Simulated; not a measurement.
# Bi6PdTa2, PBE: a self-consistent calculation at fixed positions

Program: an electronic-structure code (development build), plane waves with its own PAW datasets. The cell is a known structure type with other elements put in, then strained and with its atoms displaced. It was generated, and needn't be a real material.

## Input

Lengths are in Å, energies in eV and positions fractional. Keys for the starting density, mixing and convergence are left out.

```yaml
crystal:
  lattice:
    - [0.028992, 3.67122, -0.020307]
    - [6.673528, -1.78339, 0.03518]
    - [-1.808295, 1.877446, -10.255691]
  atoms:
    - { symbol: Bi, position: [0.995152, 0.762612, 0.748619] }
    - { symbol: Bi, position: [0.976195, 0.211294, 0.247815] }
    - { symbol: Pd, position: [0.022622, 0.001891, 0.000934] }
    - { symbol: Bi, position: [0.789759, 0.688687, 0.123106] }
    - { symbol: Bi, position: [0.22713, 0.303823, 0.883093] }
    - { symbol: Ta, position: [0.321915, 0.909352, 0.290075] }
    - { symbol: Ta, position: [0.720186, 0.076363, 0.712551] }
    - { symbol: Bi, position: [0.338726, 0.222946, 0.545996] }
    - { symbol: Bi, position: [0.662829, 0.780748, 0.463166] }
kpoints:
  mp_grid: { grid: [5, 3, 2], shift: [0.5, 0.0, 0.5] }
magnetization:
  spin_polarized: false
scf:
  occupations: { method: gaussian, width: 0.16 }
  lower_state_search: "off"
hamiltonian:
  pseudopotentials: { kind: paw }
  xc: pbe
basis:
  ecutwfc: 420
```

## Result

- Free energy: -101212.5933 eV per cell, -11245.8437 eV per atom (its zero depends on the PAW datasets)
- Energy extrapolated to zero smearing: -101212.5423 eV per cell
- Valence electrons: 134
- k-points at the start of the run: 15
- Spin: not polarised

Electrons near each atom are the smooth valence density's integral over a sphere (radii in Å: Bi 1.40, Pd 1.40, Ta 1.40). The spheres may overlap, only waves up to 11 Å⁻¹ are summed, and the values aren't ionic charges.

| Atom | Electrons |
|---|---|
| Bi 1 | 12.91 |
| Bi 2 | 12.95 |
| Pd 3 | 17.37 |
| Bi 4 | 12.99 |
| Bi 5 | 13.00 |
| Ta 6 | 11.32 |
| Ta 7 | 11.30 |
| Bi 8 | 12.95 |
| Bi 9 | 12.96 |

Long-wave Fourier components of the smooth valence density, as its integral over the cell times exp(-iG·r), in electrons:

| h k l | d, Å | Re | Im |
|---|---|---|---|
| 0 0 1 | 10.238 | 4.85 | 0.33 |
| 0 1 0 | 6.580 | 35.2 | 0.73 |
| 0 1 -1 | 6.049 | -7.43 | -0.29 |
| 0 1 1 | 5.133 | 8.68 | -2.26 |
| 0 0 2 | 5.119 | -4.03 | -1.64 |
| 0 1 -2 | 4.444 | -5.28 | -1.46 |
| 0 1 2 | 3.730 | 5.14 | -0.96 |
| 1 0 0 | 3.522 | 20.3 | 0.31 |
| 1 -1 1 | 3.503 | 18.7 | -0.29 |
| 1 0 1 | 3.478 | 29.0 | -1.45 |
| 1 -1 0 | 3.436 | 31.9 | -0.68 |
| 0 0 3 | 3.413 | -1.30 | 1.29 |
| 0 2 -1 | 3.309 | 16.4 | -0.84 |
| 0 2 0 | 3.290 | -25.7 | -2.57 |

This state isn't known to be the ground state.
